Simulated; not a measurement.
# AlS8Mo4, PBEsol +U: a self-consistent calculation at fixed positions

Program: an electronic-structure code (development build), plane waves with its own PAW datasets. The cell is strained, with displaced atoms. It was generated, and needn't be a real material.

## Input

Lengths are in Å, energies in eV and positions fractional. Keys for the starting density, mixing and convergence are left out.

```yaml
crystal:
  lattice:
    - [-0.104146, 4.729079, 4.686532]
    - [4.727289, -0.20604, 4.788427]
    - [4.625285, 4.728969, -0.104036]
  atoms:
    - { symbol: Al, position: [0.033379, 0.956974, 0.064302] }
    - { symbol: S, position: [0.632955, 0.62681, 0.675517] }
    - { symbol: S, position: [0.033388, 0.683162, 0.638792] }
    - { symbol: S, position: [0.668634, 0.608242, 0.069118] }
    - { symbol: S, position: [0.694977, 0.078275, 0.592826] }
    - { symbol: S, position: [0.131358, 0.130431, 0.170156] }
    - { symbol: S, position: [0.585533, 0.151955, 0.183418] }
    - { symbol: S, position: [0.149128, 0.121141, 0.562232] }
    - { symbol: S, position: [0.118889, 0.631717, 0.133698] }
    - { symbol: Mo, position: [0.403846, 0.411129, 0.41831] }
    - { symbol: Mo, position: [0.818402, 0.408784, 0.416214] }
    - { symbol: Mo, position: [0.412031, 0.385105, 0.836923] }
    - { symbol: Mo, position: [0.384425, 0.808734, 0.339707] }
kpoints:
  mp_grid: { grid: [3, 3, 3], shift: [0.0, 0.0, 0.5] }
magnetization:
  spin_polarized: false
scf:
  occupations: { method: gaussian, width: 0.0358 }
  lower_state_search: "off"
hamiltonian:
  pseudopotentials: { kind: paw }
  xc: pbesol
  hubbard:
    projectors: all-electron-ortho-atomic
    sites: [{ species: Mo, l: d, u_eff: 1.01 }]
basis:
  ecutwfc: 420
```

## Result

- Free energy: -27192.8568 eV per cell, -2091.7582 eV per atom (its zero depends on the PAW datasets)
- Energy extrapolated to zero smearing: -27192.8544 eV per cell
- Valence electrons: 107
- k-points at the start of the run: 14
- Spin: not polarised

Electrons near each atom are the smooth valence density's integral over a sphere (radii in Å: Al 1.40, S 1.32, Mo 1.40). The spheres may overlap, only waves up to 11 Å⁻¹ are summed, and the values aren't ionic charges.

| Atom | Electrons |
|---|---|
| Al 1 | 3.00 |
| S 2 | 5.54 |
| S 3 | 5.35 |
| S 4 | 5.58 |
| S 5 | 5.47 |
| S 6 | 5.82 |
| S 7 | 5.46 |
| S 8 | 5.40 |
| S 9 | 5.69 |
| Mo 10 | 13.06 |
| Mo 11 | 13.07 |
| Mo 12 | 12.71 |
| Mo 13 | 13.10 |

Eigenvalues of the Hubbard occupation matrices (for one spin):

- Mo 10 4d: 0.40 0.43 0.53 0.60 0.64
- Mo 11 4d: 0.43 0.43 0.57 0.58 0.61
- Mo 12 4d: 0.38 0.43 0.50 0.63 0.65
- Mo 13 4d: 0.41 0.44 0.52 0.62 0.64

Long-wave Fourier components of the smooth valence density, as its integral over the cell times exp(-iG·r), in electrons:

| h k l | d, Å | Re | Im |
|---|---|---|---|
| 0 1 0 | 5.678 | -20.9 | -7.45 |
| 1 0 0 | 5.523 | -18.4 | -7.12 |
| 0 0 1 | 5.519 | -20.4 | -13.7 |
| 1 1 1 | 5.364 | -21.6 | 6.13 |
| 1 0 1 | 4.825 | -1.44 | -2.04 |
| 1 1 0 | 4.786 | 12.0 | -0.54 |
| 0 1 1 | 4.725 | 7.93 | -0.20 |
| 0 1 -1 | 3.473 | 0.99 | 5.40 |
| 1 -1 0 | 3.451 | 4.84 | -6.11 |
| 1 0 -1 | 3.366 | 4.36 | -2.76 |
| 1 2 1 | 3.360 | 7.36 | -2.99 |
| 2 1 1 | 3.328 | 3.23 | 5.39 |
| 1 1 2 | 3.305 | 2.56 | 6.88 |
| 1 -1 1 | 2.973 | 7.95 | 12.8 |

This state isn't known to be the ground state.
